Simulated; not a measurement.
# Pr4Cl2, PBE with spin-orbit coupling: a self-consistent calculation at fixed positions

Program: an electronic-structure code (development build), plane waves with its own PAW datasets. The cell is a known structure type with other elements put in, at an estimated volume. It was generated, and needn't be a real material.

## Input

Lengths are in Å, energies in eV and positions fractional. Keys for the starting density, mixing and convergence are left out.

```yaml
crystal:
  lattice:
    - [4.5689467, 0.0, 0.0]
    - [0.0, 4.5689467, 0.0]
    - [0.0, 0.0, 7.61046629]
  atoms:
    - { symbol: Pr, position: [0.0, 0.0, 0.0], spin: 2, spin_axis: [1.0, 0.0, 0.0] }
    - { symbol: Pr, position: [0.5, 0.5, 0.0], spin: 2, spin_axis: [1.0, 0.0, 0.0] }
    - { symbol: Pr, position: [0.5, 0.0, 0.67], spin: 2, spin_axis: [1.0, 0.0, 0.0] }
    - { symbol: Pr, position: [0.0, 0.5, 0.33], spin: 2, spin_axis: [1.0, 0.0, 0.0] }
    - { symbol: Cl, position: [0.5, 0.0, 0.265] }
    - { symbol: Cl, position: [0.0, 0.5, 0.735] }
kpoints:
  mp_grid: { grid: [4, 4, 3], shift: [0.0, 0.0, 0.0] }
magnetization:
  noncollinear: true
  spin_orbit: true
scf:
  occupations: { method: gaussian, width: 0.0936 }
hamiltonian:
  pseudopotentials: { kind: paw_fr }
  xc: pbe
basis:
  ecutwfc: 420
```

## Result

- Free energy: -29926.5721 eV per cell, -4987.7620 eV per atom (its zero depends on the PAW datasets)
- Energy extrapolated to zero smearing: -29926.5138 eV per cell
- Valence electrons: 66
- k-points at the start of the run: 18
- Spin: spinor wavefunctions
- Total spin moment of the cell: about (11.4, 0.0, 0.0) μB

Electrons near each atom are the smooth valence density's integral over a sphere (radii in Å: Pr 1.40, Cl 1.28). The spheres may overlap, only waves up to 11 Å⁻¹ are summed, and the values aren't ionic charges. The spin moments are the program's own, under a smooth weight round each atom that overlaps its neighbours', so an atom can show some of a neighbour's spin and they needn't add up to the total.

| Atom | Electrons | Spin moment (x, y, z), μB |
|---|---|---|
| Pr 1 | 10.73 | 2.04, 0.00, 0.00 |
| Pr 2 | 10.73 | 2.04, 0.00, 0.00 |
| Pr 3 | 10.53 | 2.20, 0.00, 0.00 |
| Pr 4 | 10.53 | 2.20, 0.00, 0.00 |
| Cl 5 | 6.24 | 0.05, 0.00, 0.00 |
| Cl 6 | 6.24 | 0.05, 0.00, 0.00 |

Long-wave Fourier components of the smooth valence density, as its integral over the cell times exp(-iG·r), in electrons:

| h k l | d, Å | Re | Im |
|---|---|---|---|
| 0 0 1 | 7.611 | 10.6 | 0.00 |
| 0 1 1 | 3.917 | 0.00 | 4.40 |
| 0 1 -1 | 3.917 | 0.00 | -4.40 |
| 1 0 1 | 3.917 | 0.00 | -4.39 |
| 1 0 -1 | 3.917 | 0.00 | 4.39 |
| 0 0 2 | 3.805 | -1.55 | 0.00 |
| 1 1 0 | 3.231 | -7.80 | 0.00 |
| 1 -1 0 | 3.231 | -7.80 | 0.00 |
| 1 1 1 | 2.974 | 17.0 | 0.00 |
| 1 1 -1 | 2.974 | 17.0 | 0.00 |
| 1 -1 1 | 2.974 | 17.0 | 0.00 |
| 1 -1 -1 | 2.974 | 17.0 | 0.00 |
| 0 1 2 | 2.924 | 0.00 | -7.71 |
| 0 1 -2 | 2.924 | 0.00 | 7.71 |

This state isn't known to be the ground state. An open f shell has many self-consistent states, and a run often ends in a higher one.
